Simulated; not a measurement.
# La2F3, PBE: a self-consistent calculation at fixed positions

Program: an electronic-structure code (development build), plane waves with its own PAW datasets. The cell is a known structure type with other elements put in, at an estimated volume. It was generated, and needn't be a real material.

## Input

Lengths are in Å, energies in eV and positions fractional. Keys for the starting density, mixing and convergence are left out.

```yaml
crystal:
  lattice:
    - [4.129174, 0.0, 0.0]
    - [-2.064587, 3.575969, 0.0]
    - [0.0, 0.0, 6.430163]
  atoms:
    - { symbol: La, position: [0.3333, 0.6667, 0.25] }
    - { symbol: La, position: [0.6667, 0.3333, 0.75] }
    - { symbol: F, position: [0.25, 0.25, 0.0] }
    - { symbol: F, position: [0.75, 0.0, 0.0] }
    - { symbol: F, position: [0.0, 0.75, 0.0] }
kpoints:
  mp_grid: { grid: [5, 5, 3], shift: [0.0, 0.0, 0.0] }
magnetization:
  spin_polarized: false
scf:
  occupations: { method: cold, width: 0.0362 }
  lower_state_search: "off"
hamiltonian:
  pseudopotentials: { kind: paw }
  xc: pbe
basis:
  ecutwfc: 420
```

## Result

- Free energy: -14925.7548 eV per cell, -2985.1510 eV per atom (its zero depends on the PAW datasets)
- Energy extrapolated to zero smearing: -14925.7544 eV per cell
- Valence electrons: 43
- k-points at the start of the run: 24
- Spin: not polarised

Electrons near each atom are the smooth valence density's integral over a sphere (radii in Å: La 1.40, F 0.96). The spheres may overlap, only waves up to 11 Å⁻¹ are summed, and the values aren't ionic charges.

| Atom | Electrons |
|---|---|
| La 1 | 8.29 |
| La 2 | 8.29 |
| F 3 | 6.85 |
| F 4 | 6.85 |
| F 5 | 6.85 |

Long-wave Fourier components of the smooth valence density, as its integral over the cell times exp(-iG·r), in electrons:

| h k l | d, Å | Re | Im |
|---|---|---|---|
| 0 0 1 | 6.430 | 19.9 | 0.00 |
| 1 -1 0 | 3.576 | 0.73 | 0.00 |
| 0 1 0 | 3.576 | 0.74 | 0.00 |
| 1 0 0 | 3.576 | 0.74 | 0.00 |
| 0 0 2 | 3.215 | 8.24 | 0.00 |
| 1 -1 1 | 3.125 | 12.8 | 0.00 |
| 1 -1 -1 | 3.125 | -2.08 | 0.00 |
| 0 1 1 | 3.125 | 12.8 | 0.00 |
| 0 1 -1 | 3.125 | -2.08 | 0.00 |
| 1 0 1 | 3.125 | -2.08 | 0.00 |
| 1 0 -1 | 3.125 | 12.8 | 0.00 |
| 1 -1 2 | 2.391 | 7.27 | 0.00 |
| 1 -1 -2 | 2.391 | 7.27 | 0.00 |
| 0 1 2 | 2.391 | 7.27 | 0.00 |

This state isn't known to be the ground state.
